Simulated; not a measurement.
# PbLi2Te, a composed functional: a self-consistent calculation at fixed positions

Program: an electronic-structure code (development build), plane waves with its own PAW datasets. The cell is a known structure type with other elements put in, then strained and with its atoms displaced. It was generated, and needn't be a real material.

## Input

Lengths are in Å, energies in eV and positions fractional. Keys for the starting density, mixing and convergence are left out.

```yaml
crystal:
  lattice:
    - [-0.029529, 3.544959, 3.53854]
    - [3.485075, 0.030313, 3.478697]
    - [3.472523, 3.472566, 0.042864]
  atoms:
    - { symbol: Pb, position: [0.930544, 0.002175, 0.047249] }
    - { symbol: Li, position: [0.282797, 0.255922, 0.189503] }
    - { symbol: Li, position: [0.508329, 0.552799, 0.472177] }
    - { symbol: Te, position: [0.774516, 0.716388, 0.776261] }
kpoints:
  mp_grid: { grid: [5, 5, 5], shift: [0.0, 0.0, 0.0] }
magnetization:
  spin_polarized: false
scf:
  occupations: { method: fermi_dirac }
  lower_state_search: "off"
hamiltonian:
  pseudopotentials: { kind: paw }
  xc: { exchange: r2scan, correlation: pbe }
basis:
  ecutwfc: 500
```

## Result

- Free energy: -19323.9740 eV per cell, -4830.9935 eV per atom (its zero depends on the PAW datasets)
- Energy extrapolated to zero smearing: -19323.9582 eV per cell
- Valence electrons: 36
- k-points at the start of the run: 63
- Spin: not polarised

Electrons near each atom are the smooth valence density's integral over a sphere (radii in Å: Pb 1.40, Li 1.40, Te 1.40). The spheres may overlap, only waves up to 11 Å⁻¹ are summed, and the values aren't ionic charges.

| Atom | Electrons |
|---|---|
| Pb 1 | 12.19 |
| Li 2 | 2.61 |
| Li 3 | 2.57 |
| Te 4 | 14.21 |

Long-wave Fourier components of the smooth valence density, as its integral over the cell times exp(-iG·r), in electrons:

| h k l | d, Å | Re | Im |
|---|---|---|---|
| 1 0 0 | 4.094 | 8.00 | 13.7 |
| 1 1 1 | 4.048 | 6.03 | -7.84 |
| 0 1 0 | 4.001 | 5.15 | 9.81 |
| 0 0 1 | 3.982 | 9.82 | 6.25 |
| 0 1 1 | 3.493 | -2.26 | -4.14 |
| 1 0 1 | 3.492 | -1.48 | 4.49 |
| 1 1 0 | 3.486 | -2.80 | 2.70 |
| 2 1 1 | 2.504 | 15.8 | 0.57 |
| 1 -1 0 | 2.485 | 15.7 | -0.04 |
| 1 0 -1 | 2.473 | 15.0 | 2.68 |
| 1 2 1 | 2.462 | 16.6 | 0.78 |
| 1 1 2 | 2.455 | 16.3 | -2.32 |
| 0 1 -1 | 2.432 | 15.6 | 2.98 |
| 2 0 1 | 2.131 | -0.45 | -1.86 |

This state isn't known to be the ground state.
